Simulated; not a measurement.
# I8O8Cl8, a composed functional: a self-consistent calculation at fixed positions

Program: an electronic-structure code (development build), plane waves with its own PAW datasets. The cell is disordered. It was generated, and needn't be a real material.

## Input

Lengths are in Å, energies in eV and positions fractional. Keys for the starting density, mixing and convergence are left out.

```yaml
crystal:
  lattice:
    - [7.462617, -0.858286, 1.051075]
    - [-0.063194, 7.100083, 0.614023]
    - [-1.234003, 0.566341, 9.493821]
  atoms:
    - { symbol: I, position: [0.3626, 0.325585, 0.109788] }
    - { symbol: I, position: [0.225315, 0.647084, 0.865357] }
    - { symbol: I, position: [0.81053, 0.360996, 0.999426] }
    - { symbol: I, position: [0.849863, 0.645669, 0.69724] }
    - { symbol: I, position: [0.679143, 0.522102, 0.29191] }
    - { symbol: I, position: [0.45302, 0.229187, 0.541641] }
    - { symbol: I, position: [0.524123, 0.792455, 0.50356] }
    - { symbol: I, position: [0.991588, 0.105186, 0.258689] }
    - { symbol: O, position: [0.573724, 0.118868, 0.290161] }
    - { symbol: O, position: [0.229039, 0.858114, 0.350684] }
    - { symbol: O, position: [0.258401, 0.516692, 0.612119] }
    - { symbol: O, position: [0.295363, 0.033428, 0.781979] }
    - { symbol: O, position: [0.00631, 0.029826, 0.80086] }
    - { symbol: O, position: [0.763599, 0.112732, 0.47171] }
    - { symbol: O, position: [0.841776, 0.259477, 0.736052] }
    - { symbol: O, position: [0.714801, 0.985873, 0.691138] }
    - { symbol: Cl, position: [0.0419, 0.622623, 0.158003] }
    - { symbol: Cl, position: [0.170961, 0.972143, 0.020838] }
    - { symbol: Cl, position: [0.284152, 0.525207, 0.354555] }
    - { symbol: Cl, position: [0.784041, 0.837361, 0.048284] }
    - { symbol: Cl, position: [0.966661, 0.401076, 0.49084] }
    - { symbol: Cl, position: [0.116366, 0.963922, 0.56548] }
    - { symbol: Cl, position: [0.499523, 0.393132, 0.810252] }
    - { symbol: Cl, position: [0.444261, 0.809468, 0.157664] }
kpoints:
  mp_grid: { grid: [3, 3, 2], shift: [0.0, 0.0, 0.0] }
magnetization:
  spin_polarized: false
scf:
  occupations: { method: fermi_dirac, width: 0.0435 }
  lower_state_search: "off"
hamiltonian:
  pseudopotentials: { kind: paw }
  xc: { exchange: { slater: 0.41, rpw86: 0.59 }, correlation: pbe }
basis:
  ecutwfc: 420
```

## Result

- Free energy: -72628.3532 eV per cell, -3026.1814 eV per atom (its zero depends on the PAW datasets)
- Energy extrapolated to zero smearing: -72628.2656 eV per cell
- Valence electrons: 240
- k-points at the start of the run: 10
- Spin: not polarised

Electrons near each atom are the smooth valence density's integral over a sphere (radii in Å: I 1.40, O 0.95, Cl 1.28). The spheres may overlap, only waves up to 11 Å⁻¹ are summed, and the values aren't ionic charges.

| Atom | Electrons |
|---|---|
| I 1 | 14.83 |
| I 2 | 14.77 |
| I 3 | 14.81 |
| I 4 | 14.75 |
| I 5 | 14.82 |
| I 6 | 14.69 |
| I 7 | 14.72 |
| I 8 | 14.76 |
| O 9 | 5.21 |
| O 10 | 5.21 |
| O 11 | 5.22 |
| O 12 | 5.19 |
| O 13 | 5.11 |
| O 14 | 5.19 |
| O 15 | 5.15 |
| O 16 | 5.16 |
| Cl 17 | 6.06 |
| Cl 18 | 5.97 |
| Cl 19 | 6.01 |
| Cl 20 | 6.00 |
| Cl 21 | 5.94 |
| Cl 22 | 5.93 |
| Cl 23 | 6.02 |
| Cl 24 | 5.98 |

Long-wave Fourier components of the smooth valence density, as its integral over the cell times exp(-iG·r), in electrons:

| h k l | d, Å | Re | Im |
|---|---|---|---|
| 0 0 1 | 9.487 | -11.6 | -5.55 |
| 1 0 0 | 7.538 | -4.56 | 1.78 |
| 0 1 0 | 7.008 | -11.8 | -7.27 |
| 0 1 1 | 6.078 | -25.5 | -5.31 |
| 1 0 1 | 5.960 | 20.8 | 1.49 |
| 1 0 -1 | 5.845 | 19.6 | -16.5 |
| 1 -1 0 | 5.443 | -0.79 | -11.1 |
| 0 1 -1 | 5.279 | -1.08 | -4.12 |
| 1 -1 -1 | 4.938 | -6.87 | 2.59 |
| 1 1 0 | 4.869 | 17.4 | -2.80 |
| 0 0 2 | 4.743 | -6.12 | -10.6 |
| 1 1 1 | 4.549 | -1.68 | -6.33 |
| 1 -1 1 | 4.531 | 5.45 | -21.8 |
| 0 1 2 | 4.226 | -7.63 | -9.78 |

This state isn't known to be the ground state.
